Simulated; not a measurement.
# Ca2Cr2O8, PBE: a self-consistent calculation at fixed positions

Program: an electronic-structure code (development build), plane waves with its own PAW datasets. The cell is disordered. It was generated, and needn't be a real material.

## Input

Lengths are in Å, energies in eV and positions fractional. Keys for the starting density, mixing and convergence are left out.

```yaml
crystal:
  lattice:
    - [5.313406, -0.8198, 0.05947]
    - [-0.017552, 5.489855, -0.74249]
    - [-0.326837, -0.468447, 5.893365]
  atoms:
    - { symbol: Ca, position: [0.994405, 0.778147, 0.446298] }
    - { symbol: Ca, position: [0.354786, 0.326696, 0.396131] }
    - { symbol: Cr, position: [0.984884, 0.871326, 0.964106] }
    - { symbol: Cr, position: [0.534094, 0.115269, 0.866834] }
    - { symbol: O, position: [0.399587, 0.501952, 0.857655] }
    - { symbol: O, position: [0.761789, 0.415959, 0.678533] }
    - { symbol: O, position: [0.10654, 0.278616, 0.899875] }
    - { symbol: O, position: [0.614942, 0.706897, 0.705965] }
    - { symbol: O, position: [0.841875, 0.459957, 0.055154] }
    - { symbol: O, position: [0.39469, 0.802199, 0.075395] }
    - { symbol: O, position: [0.688896, 0.009443, 0.228648] }
    - { symbol: O, position: [0.479558, 0.808071, 0.387916] }
kpoints:
  mp_grid: { grid: [4, 4, 3], shift: [0.0, 0.0, 0.0] }
magnetization:
  spin_polarized: false
scf:
  occupations: { method: fermi_dirac }
  lower_state_search: "off"
hamiltonian:
  pseudopotentials: { kind: paw }
  xc: pbe
basis:
  ecutwfc: 420
```

## Result

- Free energy: -14905.8723 eV per cell, -1242.1560 eV per atom (its zero depends on the PAW datasets)
- Energy extrapolated to zero smearing: -14905.6258 eV per cell
- Valence electrons: 96
- k-points at the start of the run: 26
- Spin: not polarised

Electrons near each atom are the smooth valence density's integral over a sphere (radii in Å: Ca 1.40, Cr 1.40, O 0.95). The spheres may overlap, only waves up to 11 Å⁻¹ are summed, and the values aren't ionic charges.

| Atom | Electrons |
|---|---|
| Ca 1 | 8.38 |
| Ca 2 | 8.28 |
| Cr 3 | 12.77 |
| Cr 4 | 12.70 |
| O 5 | 5.31 |
| O 6 | 5.35 |
| O 7 | 5.30 |
| O 8 | 5.38 |
| O 9 | 5.35 |
| O 10 | 5.33 |
| O 11 | 5.37 |
| O 12 | 5.38 |

Long-wave Fourier components of the smooth valence density, as its integral over the cell times exp(-iG·r), in electrons:

| h k l | d, Å | Re | Im |
|---|---|---|---|
| 0 0 1 | 5.774 | 16.8 | 8.62 |
| 0 1 0 | 5.339 | 6.19 | 7.25 |
| 1 0 0 | 5.299 | -9.22 | 6.06 |
| 0 1 -1 | 4.435 | 1.60 | 2.07 |
| 1 -1 0 | 4.119 | 2.11 | -6.07 |
| 1 0 -1 | 4.041 | 9.04 | 4.70 |
| 1 0 1 | 3.780 | 0.41 | -1.95 |
| 1 -1 1 | 3.556 | 0.24 | 2.76 |
| 0 1 1 | 3.551 | 14.9 | -8.81 |
| 1 1 0 | 3.483 | -3.53 | 9.82 |
| 1 1 -1 | 3.264 | -0.18 | 0.14 |
| 1 -1 -1 | 3.181 | -10.7 | -3.53 |
| 0 0 2 | 2.887 | 9.28 | 20.8 |
| 0 1 -2 | 2.810 | -4.46 | 0.07 |

This state isn't known to be the ground state.
